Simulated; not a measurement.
# W8Li4, revPBE: a self-consistent calculation at fixed positions

Program: an electronic-structure code (development build), plane waves with its own PAW datasets. The cell is a known structure type with other elements put in, then strained and with its atoms displaced. It was generated, and needn't be a real material.

## Input

Lengths are in Å, energies in eV and positions fractional. Keys for the starting density, mixing and convergence are left out.

```yaml
crystal:
  lattice:
    - [6.29011, -0.05721, -0.013482]
    - [-0.035107, 4.021497, -0.034525]
    - [-0.015597, -0.06509, 7.339625]
  atoms:
    - { symbol: W, position: [0.046338, 0.244294, 0.179642] }
    - { symbol: W, position: [0.465804, 0.737649, 0.667617] }
    - { symbol: W, position: [0.550394, 0.244011, 0.331629] }
    - { symbol: W, position: [0.958584, 0.74264, 0.827895] }
    - { symbol: Li, position: [0.256918, 0.239239, 0.890503] }
    - { symbol: Li, position: [0.239062, 0.729195, 0.390921] }
    - { symbol: Li, position: [0.759666, 0.250849, 0.615145] }
    - { symbol: Li, position: [0.744974, 0.730357, 0.113511] }
    - { symbol: W, position: [0.639473, 0.253354, 0.912837] }
    - { symbol: W, position: [0.846843, 0.747683, 0.415096] }
    - { symbol: W, position: [0.143042, 0.248286, 0.589161] }
    - { symbol: W, position: [0.344185, 0.751552, 0.087188] }
kpoints:
  mp_grid: { grid: [3, 5, 3], shift: [0.0, 0.5, 0.5] }
magnetization:
  spin_polarized: false
scf:
  occupations: { method: fermi_dirac }
  lower_state_search: "off"
hamiltonian:
  pseudopotentials: { kind: paw }
  xc: revpbe
basis:
  ecutwfc: 420
```

## Result

- Free energy: -83959.3965 eV per cell, -6996.6164 eV per atom (its zero depends on the PAW datasets)
- Energy extrapolated to zero smearing: -83959.2363 eV per cell
- Valence electrons: 124
- k-points at the start of the run: 23
- Spin: not polarised

Electrons near each atom are the smooth valence density's integral over a sphere (radii in Å: W 1.40, Li 1.40). The spheres may overlap, only waves up to 11 Å⁻¹ are summed, and the values aren't ionic charges.

| Atom | Electrons |
|---|---|
| W 1 | 12.18 |
| W 2 | 12.17 |
| W 3 | 12.18 |
| W 4 | 12.16 |
| Li 5 | 3.91 |
| Li 6 | 3.88 |
| Li 7 | 3.98 |
| Li 8 | 3.85 |
| W 9 | 12.29 |
| W 10 | 12.36 |
| W 11 | 12.31 |
| W 12 | 12.30 |

Long-wave Fourier components of the smooth valence density, as its integral over the cell times exp(-iG·r), in electrons:

| h k l | d, Å | Re | Im |
|---|---|---|---|
| 0 0 1 | 7.339 | -1.09 | 0.01 |
| 1 0 0 | 6.289 | 0.07 | 0.54 |
| 1 0 -1 | 4.786 | -2.49 | -1.13 |
| 1 0 1 | 4.765 | -3.14 | -1.96 |
| 0 1 0 | 4.021 | -1.09 | -0.06 |
| 0 0 2 | 3.669 | -2.02 | 0.20 |
| 0 1 -1 | 3.552 | 7.21 | 1.25 |
| 0 1 1 | 3.500 | -6.69 | -0.97 |
| 1 -1 0 | 3.415 | 0.50 | -0.63 |
| 1 1 0 | 3.360 | 0.07 | -0.29 |
| 1 0 -2 | 3.176 | 19.9 | 0.21 |
| 1 0 2 | 3.163 | -22.2 | -0.52 |
| 2 0 0 | 3.145 | 9.48 | -2.53 |
| 1 -1 1 | 3.111 | -10.8 | -1.11 |

This state isn't known to be the ground state.
